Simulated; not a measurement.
# NaRb3Al2F8, PBE: a self-consistent calculation at fixed positions

Program: an electronic-structure code (development build), plane waves with its own PAW datasets. The cell is a known structure type with other elements put in, at an estimated volume. It was generated, and needn't be a real material.

## Input

Lengths are in Å, energies in eV and positions fractional. Keys for the starting density, mixing and convergence are left out.

```yaml
crystal:
  lattice:
    - [5.831678, 0.0, 0.0]
    - [-2.915839, 5.050384, 0.0]
    - [0.0, 0.0, 7.590725]
  atoms:
    - { symbol: Na, position: [0.0, 0.0, 0.0] }
    - { symbol: Rb, position: [0.0, 0.0, 0.5] }
    - { symbol: Rb, position: [0.3333, 0.6667, 0.145] }
    - { symbol: Rb, position: [0.6667, 0.3333, 0.855] }
    - { symbol: Al, position: [0.3333, 0.6667, 0.743] }
    - { symbol: Al, position: [0.6667, 0.3333, 0.257] }
    - { symbol: F, position: [0.3333, 0.6667, 0.542] }
    - { symbol: F, position: [0.6667, 0.3333, 0.458] }
    - { symbol: F, position: [0.188, 0.812, 0.827] }
    - { symbol: F, position: [0.188, 0.376, 0.827] }
    - { symbol: F, position: [0.624, 0.812, 0.827] }
    - { symbol: F, position: [0.812, 0.188, 0.173] }
    - { symbol: F, position: [0.376, 0.188, 0.173] }
    - { symbol: F, position: [0.812, 0.624, 0.173] }
kpoints:
  mp_grid: { grid: [4, 4, 3], shift: [0.0, 0.0, 0.5] }
magnetization:
  spin_polarized: false
scf:
  occupations: { method: methfessel_paxton, width: 0.0577 }
  lower_state_search: "off"
hamiltonian:
  pseudopotentials: { kind: paw }
  xc: pbe
basis:
  ecutwfc: 420
```

## Result

- Free energy: -18841.6192 eV per cell, -1345.8299 eV per atom (its zero depends on the PAW datasets)
- Energy extrapolated to zero smearing: -18841.6189 eV per cell
- Valence electrons: 98
- k-points at the start of the run: 17
- Spin: not polarised

Electrons near each atom are the smooth valence density's integral over a sphere (radii in Å: Na 1.40, Rb 1.40, Al 1.40, F 0.96). The spheres may overlap, only waves up to 11 Å⁻¹ are summed, and the values aren't ionic charges.

| Atom | Electrons |
|---|---|
| Na 1 | 8.44 |
| Rb 2 | 7.47 |
| Rb 3 | 7.52 |
| Rb 4 | 7.52 |
| Al 5 | 7.73 |
| Al 6 | 7.73 |
| F 7 | 6.83 |
| F 8 | 6.83 |
| F 9 | 6.83 |
| F 10 | 6.83 |
| F 11 | 6.83 |
| F 12 | 6.83 |
| F 13 | 6.83 |
| F 14 | 6.83 |

Long-wave Fourier components of the smooth valence density, as its integral over the cell times exp(-iG·r), in electrons:

| h k l | d, Å | Re | Im |
|---|---|---|---|
| 0 0 1 | 7.591 | 15.6 | 0.00 |
| 1 0 0 | 5.050 | 0.37 | 0.00 |
| 0 1 0 | 5.050 | 0.37 | 0.00 |
| 1 -1 0 | 5.050 | 0.36 | 0.00 |
| 0 1 1 | 4.205 | -5.03 | 0.00 |
| 0 1 -1 | 4.205 | 14.0 | 0.00 |
| 1 0 1 | 4.205 | 14.0 | 0.00 |
| 1 0 -1 | 4.205 | -5.03 | 0.00 |
| 1 -1 1 | 4.205 | -5.03 | 0.00 |
| 1 -1 -1 | 4.205 | 14.0 | 0.00 |
| 0 0 2 | 3.795 | -1.87 | 0.00 |
| 0 1 2 | 3.034 | 8.84 | 0.00 |
| 0 1 -2 | 3.034 | 5.78 | 0.00 |
| 1 0 2 | 3.034 | 5.78 | 0.00 |

This state isn't known to be the ground state.
